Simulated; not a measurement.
# P4Fe4Se12Pd, r2SCAN: a self-consistent calculation at fixed positions

Program: an electronic-structure code (development build), plane waves with its own PAW datasets. The cell is a crystal's, with a point defect. It was generated, and needn't be a real material.

## Input

Lengths are in Å, energies in eV and positions fractional. Keys for the starting density, mixing and convergence are left out.

```yaml
crystal:
  lattice:
    - [9.608595, 5.548507, 0.002738]
    - [-3.203226, 5.549132, 4.7e-05]
    - [-3.201628, 1.850691, 6.754621]
  atoms:
    - { symbol: P, position: [0.3184, 0.137543, 0.696998] }
    - { symbol: P, position: [0.799193, 0.65362, 0.649176] }
    - { symbol: Fe, position: [0.394653, 0.770475, 0.499659] }
    - { symbol: Fe, position: [0.903694, 0.290998, 0.469162] }
    - { symbol: Fe, position: [0.101347, 0.747436, 0.480294] }
    - { symbol: Fe, position: [0.608575, 0.267108, 0.48516] }
    - { symbol: Se, position: [0.291362, 0.701021, 0.741934] }
    - { symbol: Se, position: [0.779555, 0.241961, 0.693766] }
    - { symbol: Se, position: [0.438459, 0.354244, 0.752161] }
    - { symbol: Se, position: [0.978394, 0.796209, 0.750249] }
    - { symbol: Se, position: [0.118488, 0.311145, 0.755052] }
    - { symbol: Se, position: [0.604854, 0.798209, 0.729257] }
    - { symbol: P, position: [0.254847, 0.365256, 0.32831] }
    - { symbol: P, position: [0.709275, 0.901302, 0.289665] }
    - { symbol: Se, position: [0.186694, 0.68102, 0.242009] }
    - { symbol: Se, position: [0.703989, 0.204123, 0.236491] }
    - { symbol: Se, position: [0.049894, 0.287112, 0.21169] }
    - { symbol: Se, position: [0.530022, 0.73828, 0.227967] }
    - { symbol: Se, position: [0.378596, 0.195442, 0.250697] }
    - { symbol: Se, position: [0.883366, 0.71495, 0.244756] }
    - { symbol: Pd, position: [0.446539, 0.881088, 0.907938] }
kpoints:
  mp_grid: { grid: [2, 3, 3], shift: [0.5, 0.0, 0.5] }
magnetization:
  spin_polarized: false
scf:
  occupations: { method: gaussian, width: 0.0616 }
  lower_state_search: "off"
hamiltonian:
  pseudopotentials: { kind: paw }
  xc: r2scan
basis:
  ecutwfc: 500
```

## Result

- Free energy: -93693.1702 eV per cell, -4461.5795 eV per atom (its zero depends on the PAW datasets)
- Energy extrapolated to zero smearing: -93693.1679 eV per cell
- Valence electrons: 294
- k-points at the start of the run: 9
- Spin: not polarised

Electrons near each atom are the smooth valence density's integral over a sphere (radii in Å: P 1.39, Fe 1.40, Se 1.40, Pd 1.40). The spheres may overlap, only waves up to 11 Å⁻¹ are summed, and the values aren't ionic charges.

| Atom | Electrons |
|---|---|
| P 1 | 5.47 |
| P 2 | 4.32 |
| Fe 3 | 15.49 |
| Fe 4 | 15.27 |
| Fe 5 | 15.28 |
| Fe 6 | 15.48 |
| Se 7 | 15.14 |
| Se 8 | 15.18 |
| Se 9 | 15.33 |
| Se 10 | 14.90 |
| Se 11 | 14.78 |
| Se 12 | 14.91 |
| P 13 | 5.39 |
| P 14 | 5.60 |
| Se 15 | 15.44 |
| Se 16 | 15.62 |
| Se 17 | 14.91 |
| Se 18 | 15.32 |
| Se 19 | 15.20 |
| Se 20 | 14.92 |
| Pd 21 | 17.92 |

Long-wave Fourier components of the smooth valence density, as its integral over the cell times exp(-iG·r), in electrons:

| h k l | d, Å | Re | Im |
|---|---|---|---|
| 1 0 0 | 10.703 | -16.6 | -12.0 |
| 0 0 1 | 6.755 | -50.6 | 2.12 |
| 1 0 -1 | 6.544 | -19.3 | 2.82 |
| 0 1 1 | 5.789 | 1.57 | 11.0 |
| 0 1 0 | 5.789 | -4.92 | 12.9 |
| 1 1 0 | 5.352 | 8.85 | 3.34 |
| 2 0 0 | 5.352 | 23.8 | 7.36 |
| 1 -1 -1 | 5.351 | 33.9 | 2.61 |
| 1 0 1 | 5.134 | -2.05 | -21.5 |
| 1 1 1 | 4.867 | -28.3 | 2.37 |
| 1 -1 0 | 4.867 | -51.1 | 21.3 |
| 2 0 -1 | 4.865 | 18.3 | -2.65 |
| 2 1 0 | 4.172 | 0.66 | 26.5 |
| 2 -1 -1 | 4.171 | 3.54 | -7.11 |

This state isn't known to be the ground state.
